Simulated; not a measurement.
# Pt2Si2Tm, r2SCAN: a self-consistent calculation at fixed positions

Program: an electronic-structure code (development build), plane waves with its own PAW datasets. The cell is strained, with displaced atoms. It was generated, and needn't be a real material.

## Input

Lengths are in Å, energies in eV and positions fractional. Keys for the starting density, mixing and convergence are left out.

```yaml
crystal:
  lattice:
    - [-0.003983, 4.057338, 0.006498]
    - [4.066954, -0.003983, -0.037242]
    - [2.076051, 2.018901, -4.858483]
  atoms:
    - { symbol: Pt, position: [0.724907, 0.228598, 0.487544] }
    - { symbol: Pt, position: [0.272633, 0.755694, 0.478059] }
    - { symbol: Si, position: [0.343212, 0.369069, 0.276179] }
    - { symbol: Si, position: [0.661715, 0.671063, 0.701658] }
    - { symbol: Tm, position: [0.002633, 0.01553, 0.991312] }
kpoints:
  mp_grid: { grid: [5, 5, 4], shift: [0.5, 0.5, 0.0] }
magnetization:
  spin_polarized: false
scf:
  occupations: { method: fermi_dirac }
  lower_state_search: standard
hamiltonian:
  pseudopotentials: { kind: paw }
  xc: r2scan
basis:
  ecutwfc: 500
```

## Result

- Free energy: -39276.8983 eV per cell, -7855.3797 eV per atom (its zero depends on the PAW datasets)
- Energy extrapolated to zero smearing: -39276.7305 eV per cell
- Valence electrons: 67
- k-points at the start of the run: 51
- Spin: not polarised

Electrons near each atom are the smooth valence density's integral over a sphere (radii in Å: Pt 1.40, Si 1.40, Tm 1.40). The spheres may overlap, only waves up to 11 Å⁻¹ are summed, and the values aren't ionic charges.

| Atom | Electrons |
|---|---|
| Pt 1 | 17.78 |
| Pt 2 | 17.71 |
| Si 3 | 4.49 |
| Si 4 | 4.50 |
| Tm 5 | 20.87 |

Long-wave Fourier components of the smooth valence density, as its integral over the cell times exp(-iG·r), in electrons:

| h k l | d, Å | Re | Im |
|---|---|---|---|
| 0 0 1 | 4.843 | -10.9 | -2.19 |
| 0 1 1 | 3.774 | 13.9 | -0.86 |
| 1 0 0 | 3.747 | 11.8 | -0.30 |
| 1 0 1 | 3.738 | 18.2 | 0.89 |
| 0 1 0 | 3.725 | 17.7 | -1.35 |
| 1 -1 0 | 2.875 | -3.69 | 2.38 |
| 1 1 1 | 2.869 | -3.01 | -4.49 |
| 0 1 2 | 2.551 | 15.8 | 0.28 |
| 1 0 -1 | 2.530 | 18.4 | -1.43 |
| 1 0 2 | 2.522 | 13.5 | 1.07 |
| 0 1 -1 | 2.506 | 12.8 | -2.22 |
| 1 -1 -1 | 2.489 | 31.1 | -2.32 |
| 1 1 2 | 2.480 | 30.6 | 4.69 |
| 1 1 0 | 2.457 | 30.3 | -0.48 |

This state isn't known to be the ground state.
